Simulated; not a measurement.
# Ba2Mn2O6, PBE +U: a self-consistent calculation at fixed positions

Program: an electronic-structure code (development build), plane waves with its own PAW datasets. The cell is a known structure type with other elements put in, at an estimated volume. It was generated, and needn't be a real material.

## Input

Lengths are in Å, energies in eV and positions fractional. Keys for the starting density, mixing and convergence are left out.

```yaml
crystal:
  lattice:
    - [4.07565851, 4.07565851, 0.0]
    - [4.07565851, -4.07565851, 0.0]
    - [0.0, 0.0, 4.07565851]
  atoms:
    - { symbol: Ba, position: [0.0, 0.0, 0.0] }
    - { symbol: Ba, position: [0.5, 0.5, 0.0] }
    - { symbol: Mn, position: [0.0, 0.5, 0.5] }
    - { symbol: Mn, position: [0.5, 0.0, 0.5] }
    - { symbol: O, position: [0.0, 0.5, 0.0] }
    - { symbol: O, position: [0.5, 0.0, 0.0] }
    - { symbol: O, position: [0.25, 0.75, 0.5] }
    - { symbol: O, position: [0.75, 0.25, 0.5] }
    - { symbol: O, position: [0.25, 0.25, 0.5] }
    - { symbol: O, position: [0.75, 0.75, 0.5] }
kpoints:
  mp_grid: { grid: [3, 3, 5], shift: [0.5, 0.5, 0.5] }
magnetization:
  spin_polarized: false
scf:
  occupations: { method: cold, width: 0.0887 }
hamiltonian:
  pseudopotentials: { kind: paw }
  xc: pbe
  hubbard:
    projectors: all-electron-ortho-atomic
    sites: [{ species: Mn, l: d, u_eff: 5.53 }]
basis:
  ecutwfc: 420
```

## Result

- Free energy: -23094.6166 eV per cell, -2309.4617 eV per atom (its zero depends on the PAW datasets)
- Energy extrapolated to zero smearing: -23094.6204 eV per cell
- Valence electrons: 86
- k-points at the start of the run: 23 (the crystal's symmetry wasn't imposed)
- Spin: not polarised

Electrons near each atom are the smooth valence density's integral over a sphere (radii in Å: Ba 1.40, Mn 1.40, O 0.95). The spheres may overlap, only waves up to 11 Å⁻¹ are summed, and the values aren't ionic charges.

| Atom | Electrons |
|---|---|
| Ba 1 | 7.40 |
| Ba 2 | 7.40 |
| Mn 3 | 14.72 |
| Mn 4 | 14.72 |
| O 5 | 5.58 |
| O 6 | 5.58 |
| O 7 | 5.59 |
| O 8 | 5.59 |
| O 9 | 5.59 |
| O 10 | 5.59 |

Eigenvalues of the Hubbard occupation matrices (for one spin):

- Mn 3 3d: 0.19 0.26 0.27 0.94 0.94
- Mn 4 3d: 0.19 0.26 0.27 0.94 0.94

Long-wave Fourier components of the smooth valence density, as the integral over the cell of the density times exp(-iG·r), in electrons:

| h k l | d, Å | Re | Im |
|---|---|---|---|
| 0 0 1 | 4.076 | -23.3 | 0.00 |
| 1 1 0 | 4.076 | -23.3 | 0.00 |
| 1 -1 0 | 4.076 | -23.3 | 0.00 |
| 1 0 1 | 3.328 | 0.07 | 0.00 |
| 1 0 -1 | 3.328 | -0.07 | 0.00 |
| 0 2 0 | 2.882 | 17.4 | 0.00 |
| 1 1 1 | 2.882 | 17.5 | 0.00 |
| 1 1 -1 | 2.882 | 17.5 | 0.00 |
| 1 -1 1 | 2.882 | 17.5 | 0.00 |
| 1 -1 -1 | 2.882 | 17.5 | 0.00 |
| 2 0 0 | 2.882 | 17.6 | 0.00 |
| 0 2 1 | 2.353 | 8.54 | 0.00 |
| 0 2 -1 | 2.353 | 8.54 | 0.00 |
| 2 0 1 | 2.353 | 8.45 | 0.00 |

This state isn't known to be the ground state. Spin polarisation was switched off, and a magnetic state may lie much lower.
